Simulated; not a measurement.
# Ti2Se2, PBE +U: a self-consistent calculation at fixed positions

Program: an electronic-structure code (development build), plane waves with its own PAW datasets. The cell is a known structure type with other elements put in, at an estimated volume. It was generated, and needn't be a real material.

## Input

Lengths are in Å, energies in eV and positions fractional. Keys for the starting density, mixing and convergence are left out.

```yaml
crystal:
  lattice:
    - [3.02669543, 3.02669543, 0.0]
    - [-3.02669543, 3.02669543, 0.0]
    - [0.0, 0.0, 6.05339086]
  atoms:
    - { symbol: Ti, position: [0.0, 0.0, 0.0], spin: -2.0 }
    - { symbol: Ti, position: [0.5, 0.5, 0.5], spin: -2.0 }
    - { symbol: Se, position: [0.5, 0.0, 0.25] }
    - { symbol: Se, position: [0.0, 0.5, 0.75] }
kpoints:
  mp_grid: { grid: [4, 4, 3], shift: [0.0, 0.0, 0.0] }
magnetization:
  spin_polarized: true
scf:
  occupations: { method: fermi_dirac, width: 0.0191 }
  lower_state_search: "off"
hamiltonian:
  pseudopotentials: { kind: paw }
  xc: pbe
  hubbard:
    projectors: all-electron-ortho-atomic
    sites: [{ species: Ti, l: d, u_eff: 5.08 }]
basis:
  ecutwfc: 420
```

## Result

- Free energy: -15935.6505 eV per cell, -3983.9126 eV per atom (its zero depends on the PAW datasets)
- Valence electrons: 56
- Spin: collinear
- Total spin moment of the cell: about -4.0 μB

Electrons near each atom are the smooth valence density's integral over a sphere (radii in Å: Ti 1.40, Se 1.40). The spheres may overlap, only waves up to 11 Å⁻¹ are summed, and the values aren't ionic charges. The spin moments are the program's own, from other spheres that don't overlap.

| Atom | Electrons | Spin moment, μB |
|---|---|---|
| Ti 1 | 10.69 | -1.62 |
| Ti 2 | 10.69 | -1.62 |
| Se 3 | 15.25 | 0.03 |
| Se 4 | 15.25 | 0.03 |

Long-wave Fourier components of the smooth valence density, as its integral over the cell times exp(-iG·r), in electrons:

| h k l | d, Å | Re | Im |
|---|---|---|---|
| 0 1 1 | 3.495 | 16.1 | -24.2 |
| 0 1 -1 | 3.495 | 16.1 | 24.2 |
| 1 0 1 | 3.495 | 16.1 | 24.2 |
| 1 0 -1 | 3.495 | 16.1 | -24.2 |
| 0 0 2 | 3.027 | -7.17 | 0.00 |
| 1 1 0 | 3.027 | -7.17 | 0.00 |
| 1 -1 0 | 3.027 | -7.17 | 0.00 |
| 0 2 0 | 2.140 | 27.3 | 0.00 |
| 1 1 2 | 2.140 | 27.3 | 0.00 |
| 1 1 -2 | 2.140 | 27.3 | 0.00 |
| 1 -1 2 | 2.140 | 27.3 | 0.00 |
| 1 -1 -2 | 2.140 | 27.3 | 0.00 |
| 2 0 0 | 2.140 | 27.3 | 0.00 |
| 0 1 3 | 1.825 | 8.72 | 14.0 |

This state isn't known to be the ground state.
